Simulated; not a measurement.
# F6Mo2, r2SCAN: a self-consistent calculation at fixed positions

Program: an electronic-structure code (development build), plane waves with its own PAW datasets. The cell is strained, with displaced atoms. It was generated, and needn't be a real material.

## Input

Lengths are in Å, energies in eV and positions fractional. Keys for the starting density, mixing and convergence are left out.

```yaml
crystal:
  lattice:
    - [3.953693, -0.001394, -3.854362]
    - [0.002328, 3.896964, 0.003722]
    - [3.935302, 0.00605, 3.83597]
  atoms:
    - { symbol: F, position: [0.23955, 0.006847, 0.252348] }
    - { symbol: F, position: [0.74504, 0.99654, 0.747425] }
    - { symbol: F, position: [0.986968, 0.540836, 0.017227] }
    - { symbol: F, position: [0.505983, 0.502486, 0.493013] }
    - { symbol: F, position: [0.250927, 0.015887, 0.745514] }
    - { symbol: F, position: [0.765978, 0.96643, 0.249581] }
    - { symbol: Mo, position: [0.014892, 0.981882, 0.984573] }
    - { symbol: Mo, position: [0.504543, 0.016206, 0.493077] }
kpoints:
  mp_grid: { grid: [3, 5, 4], shift: [0.0, 0.0, 0.5] }
magnetization:
  spin_polarized: false
scf:
  occupations: { method: fermi_dirac, width: 0.0909 }
  lower_state_search: "off"
hamiltonian:
  pseudopotentials: { kind: paw }
  xc: r2scan
basis:
  ecutwfc: 500
```

## Result

- Free energy: -14792.3712 eV per cell, -1849.0464 eV per atom (its zero depends on the PAW datasets)
- Energy extrapolated to zero smearing: -14792.2711 eV per cell
- Valence electrons: 70
- k-points at the start of the run: 30
- Spin: not polarised

Electrons near each atom are the smooth valence density's integral over a sphere (radii in Å: F 0.96, Mo 1.40). The spheres may overlap, only waves up to 11 Å⁻¹ are summed, and the values aren't ionic charges.

| Atom | Electrons |
|---|---|
| F 1 | 6.83 |
| F 2 | 6.82 |
| F 3 | 6.91 |
| F 4 | 6.85 |
| F 5 | 6.89 |
| F 6 | 6.84 |
| Mo 7 | 13.85 |
| Mo 8 | 13.38 |

Long-wave Fourier components of the smooth valence density, as the integral over the cell of the density times exp(-iG·r), in electrons:

| h k l | d, Å | Re | Im |
|---|---|---|---|
| 1 0 0 | 5.520 | 0.75 | 0.09 |
| 0 0 1 | 5.494 | -0.48 | -0.45 |
| 1 0 1 | 3.945 | 31.1 | -1.01 |
| 0 1 0 | 3.897 | 31.0 | 2.29 |
| 1 0 -1 | 3.845 | 30.6 | -0.37 |
| 1 -1 0 | 3.184 | 2.96 | -4.46 |
| 1 1 0 | 3.183 | -1.19 | 1.89 |
| 0 1 1 | 3.182 | 1.26 | 4.44 |
| 0 1 -1 | 3.175 | -1.51 | 1.73 |
| 1 1 1 | 2.774 | 3.77 | 1.52 |
| 1 -1 1 | 2.771 | 3.44 | -2.85 |
| 2 0 0 | 2.760 | 3.56 | -1.17 |
| 0 0 2 | 2.747 | 3.29 | 0.97 |
| 1 -1 -1 | 2.740 | 3.97 | -1.93 |

This state isn't known to be the ground state.
